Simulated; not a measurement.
# Pt4GdTa2, revPBE: a self-consistent calculation at fixed positions

Program: an electronic-structure code (development build), plane waves with its own PAW datasets. The cell is a crystal's, with a point defect. It was generated, and needn't be a real material.

## Input

Lengths are in Å, energies in eV and positions fractional. Keys for the starting density, mixing and convergence are left out.

```yaml
crystal:
  lattice:
    - [2.205567, 3.786676, 0.021738]
    - [-2.170643, 3.766512, -0.003086]
    - [0.049666, 0.021545, 8.734215]
  atoms:
    - { symbol: Pt, position: [0.340715, 0.3279, 0.572797] }
    - { symbol: Pt, position: [0.667235, 0.671595, 0.084389] }
    - { symbol: Pt, position: [0.324748, 0.354326, 0.911831] }
    - { symbol: Pt, position: [0.693101, 0.659784, 0.409556] }
    - { symbol: Gd, position: [0.68908, 0.671795, 0.744305] }
    - { symbol: Ta, position: [0.01518, 0.995876, 0.008552] }
    - { symbol: Ta, position: [0.999398, 0.993282, 0.50469] }
kpoints:
  mp_grid: { grid: [5, 5, 2], shift: [0.0, 0.0, 0.5] }
magnetization:
  spin_polarized: false
scf:
  occupations: { method: gaussian, width: 0.0141 }
  lower_state_search: "off"
hamiltonian:
  pseudopotentials: { kind: paw }
  xc: revpbe
basis:
  ecutwfc: 420
```

## Result

- Free energy: -79347.7736 eV per cell, -11335.3962 eV per atom (its zero depends on the PAW datasets)
- Energy extrapolated to zero smearing: -79347.7735 eV per cell
- Valence electrons: 116
- k-points at the start of the run: 25
- Spin: not polarised

Electrons near each atom are the smooth valence density's integral over a sphere (radii in Å: Pt 1.40, Gd 1.40, Ta 1.40). The spheres may overlap, only waves up to 11 Å⁻¹ are summed, and the values aren't ionic charges.

| Atom | Electrons |
|---|---|
| Pt 1 | 17.28 |
| Pt 2 | 17.12 |
| Pt 3 | 17.20 |
| Pt 4 | 17.08 |
| Gd 5 | 16.05 |
| Ta 6 | 11.23 |
| Ta 7 | 11.30 |

Long-wave Fourier components of the smooth valence density, as its integral over the cell times exp(-iG·r), in electrons:

| h k l | d, Å | Re | Im |
|---|---|---|---|
| 0 0 1 | 8.734 | -1.07 | 15.0 |
| 0 0 2 | 4.367 | 32.1 | -0.55 |
| 1 0 0 | 3.801 | -12.3 | 11.7 |
| 1 1 0 | 3.776 | -18.4 | -8.01 |
| 0 1 0 | 3.771 | -16.7 | 12.1 |
| 1 0 1 | 3.501 | 10.5 | -6.72 |
| 1 1 1 | 3.472 | -10.2 | -7.34 |
| 0 1 -1 | 3.472 | -10.8 | 7.27 |
| 1 0 -1 | 3.470 | -11.1 | 3.26 |
| 1 1 -1 | 3.460 | 13.7 | 4.41 |
| 0 1 1 | 3.453 | 9.87 | -4.14 |
| 0 0 3 | 2.911 | -0.79 | -10.6 |
| 1 0 2 | 2.885 | 7.47 | -10.0 |
| 0 1 -2 | 2.865 | 5.60 | -6.16 |

This state isn't known to be the ground state.
